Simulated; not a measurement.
# Lu2N6C3, a composed functional: a self-consistent calculation at fixed positions

Program: an electronic-structure code (development build), plane waves with its own PAW datasets. The cell is a slab in vacuum. It was generated, and needn't be a real material.

## Input

Lengths are in Å, energies in eV and positions fractional. Keys for the starting density, mixing and convergence are left out.

```yaml
crystal:
  lattice:
    - [6.110049, 0.0, 0.0]
    - [2.877748, -5.476283, 0.0]
    - [0.0, 0.0, 21.26901114]
  atoms:
    - { symbol: Lu, position: [0.16835, 0.207499, 0.39972449] }
    - { symbol: Lu, position: [0.086295, 0.05205, 0.55740336] }
    - { symbol: "N", position: [0.251839, 0.639353, 0.55467405] }
    - { symbol: "N", position: [0.729712, 0.115597, 0.60035754] }
    - { symbol: "N", position: [0.913231, 0.113339, 0.45783675] }
    - { symbol: "N", position: [0.488115, 0.875008, 0.5974056] }
    - { symbol: "N", position: [0.153085, 0.344236, 0.50274354] }
    - { symbol: "N", position: [0.61729, 0.00157, 0.39964246] }
    - { symbol: C, position: [0.781636, 0.057965, 0.42879777] }
    - { symbol: C, position: [0.213982, 0.486916, 0.53324634] }
    - { symbol: C, position: [0.609861, 0.98352, 0.59843087] }
kpoints:
  mp_grid: { grid: [4, 4, 1], shift: [0.5, 0.5, 0.0] }
magnetization:
  spin_polarized: false
scf:
  occupations: { method: fermi_dirac, width: 0.0134 }
  lower_state_search: "off"
hamiltonian:
  pseudopotentials: { kind: paw }
  xc:
    exchange: { pbe: { weight: 1.0, kappa: 1.059, mu: 0.1224 } }
    correlation: pbe
efield:
  axis: 3
  dipole_correction: true
basis:
  ecutwfc: 420
```

## Result

- Free energy: -32199.6208 eV per cell, -2927.2383 eV per atom (its zero depends on the PAW datasets)
- Energy extrapolated to zero smearing: -32199.6172 eV per cell
- Valence electrons: 92
- k-points at the start of the run: 8
- Spin: not polarised

Electrons near each atom are the smooth valence density's integral over a sphere (radii in Å: Lu 1.40, N 1.02, C 1.06). The spheres may overlap, only waves up to 11 Å⁻¹ are summed, and the values aren't ionic charges.

| Atom | Electrons |
|---|---|
| Lu 1 | 22.74 |
| Lu 2 | 22.94 |
| N 3 | 5.39 |
| N 4 | 5.05 |
| N 5 | 5.45 |
| N 6 | 5.26 |
| N 7 | 5.23 |
| N 8 | 4.96 |
| C 9 | 4.98 |
| C 10 | 5.28 |
| C 11 | 4.96 |

Long-wave Fourier components of the smooth valence density, as its integral over the cell times exp(-iG·r), in electrons:

| h k l | d, Å | Re | Im |
|---|---|---|---|
| 0 0 1 | 21.269 | -80.3 | -0.98 |
| 0 0 2 | 10.634 | 50.0 | -0.74 |
| 0 0 3 | 7.090 | -12.7 | 6.07 |
| 0 1 0 | 5.476 | 38.4 | -31.8 |
| 1 0 0 | 5.409 | 25.5 | -26.2 |
| 0 0 4 | 5.317 | -18.7 | -13.7 |
| 0 1 1 | 5.303 | -45.1 | 30.1 |
| 0 1 -1 | 5.303 | -20.5 | 24.4 |
| 1 1 0 | 5.262 | -3.55 | -18.3 |
| 1 0 1 | 5.242 | -28.6 | 20.5 |
| 1 0 -1 | 5.242 | -19.5 | 26.8 |
| 1 1 1 | 5.108 | -2.16 | 29.0 |
| 1 1 -1 | 5.108 | 3.92 | 2.79 |
| 0 1 2 | 4.869 | 37.8 | -20.9 |

This state isn't known to be the ground state.
